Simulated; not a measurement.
# Co2F6Tl2, PBE +U: a self-consistent calculation at fixed positions

Program: an electronic-structure code (development build), plane waves with its own PAW datasets. The cell is a known structure type with other elements put in, at an estimated volume. It was generated, and needn't be a real material.

## Input

Lengths are in Å, energies in eV and positions fractional. Keys for the starting density, mixing and convergence are left out.

```yaml
crystal:
  lattice:
    - [0.0, 4.19799275, 4.19799275]
    - [4.19799275, 0.0, 4.19799275]
    - [4.19799275, 4.19799275, 0.0]
  symmetry: { detect: false, time_reversal: true }
  atoms:
    - { symbol: Co, position: [0.0, 0.0, 0.0], spin: 3.0 }
    - { symbol: Co, position: [0.5, 0.5, 0.5], spin: -3.0 }
    - { symbol: F, position: [0.75, 0.25, 0.25] }
    - { symbol: F, position: [0.25, 0.75, 0.75] }
    - { symbol: F, position: [0.25, 0.75, 0.25] }
    - { symbol: F, position: [0.75, 0.25, 0.75] }
    - { symbol: F, position: [0.25, 0.25, 0.75] }
    - { symbol: F, position: [0.75, 0.75, 0.25] }
    - { symbol: Tl, position: [0.25, 0.25, 0.25] }
    - { symbol: Tl, position: [0.75, 0.75, 0.75] }
kpoints:
  mp_grid: { grid: [4, 4, 4], shift: [0.0, 0.0, 0.0] }
magnetization:
  spin_polarized: true
scf:
  occupations: { method: gaussian, width: 0.0103 }
hamiltonian:
  pseudopotentials: { kind: paw }
  xc: pbe
  hubbard:
    projectors: all-electron-ortho-atomic
    sites: [{ species: Co, l: d, u_eff: 4.53 }]
basis:
  ecutwfc: 420
```

## Result

- Free energy: -37990.4738 eV per cell, -3799.0474 eV per atom (its zero depends on the PAW datasets)
- Energy extrapolated to zero smearing: -37990.4738 eV per cell
- Valence electrons: 102
- k-points at the start of the run: 36
- Spin: collinear
- Total spin moment of the cell: about 0.0 μB

Electrons near each atom are the smooth valence density's integral over a sphere (radii in Å: Co 1.39, F 0.96, Tl 1.40). The spheres may overlap, only waves up to 11 Å⁻¹ are summed, and the values aren't ionic charges. The spin moments are the program's own, from other spheres that don't overlap.

| Atom | Electrons | Spin moment, μB |
|---|---|---|
| Co 1 | 16.18 | 2.65 |
| Co 2 | 16.18 | -2.65 |
| F 3 | 6.69 | 0.00 |
| F 4 | 6.69 | 0.00 |
| F 5 | 6.69 | 0.00 |
| F 6 | 6.69 | 0.00 |
| F 7 | 6.69 | 0.00 |
| F 8 | 6.69 | 0.00 |
| Tl 9 | 11.14 | 0.00 |
| Tl 10 | 11.14 | 0.00 |

Long-wave Fourier components of the smooth valence density, as its integral over the cell times exp(-iG·r), in electrons:

| h k l | d, Å | Re | Im |
|---|---|---|---|
| 0 1 1 | 4.198 | 22.4 | 0.00 |
| 1 0 1 | 4.198 | 22.4 | 0.00 |
| 1 1 0 | 4.198 | 22.4 | 0.00 |
| 1 2 1 | 2.968 | 27.3 | 0.00 |
| 2 1 1 | 2.968 | 27.4 | 0.00 |
| 0 1 -1 | 2.968 | 27.4 | 0.00 |
| 1 0 -1 | 2.968 | 27.4 | 0.00 |
| 1 1 2 | 2.968 | 27.4 | 0.00 |
| 1 -1 0 | 2.968 | 27.4 | 0.00 |
| 0 1 2 | 2.531 | -0.03 | 0.00 |
| 0 2 1 | 2.531 | 0.04 | 0.00 |
| 1 0 2 | 2.531 | -0.07 | 0.00 |
| 1 1 -1 | 2.531 | -0.03 | 0.00 |
| 1 2 0 | 2.531 | -0.04 | 0.00 |

This state isn't known to be the ground state.
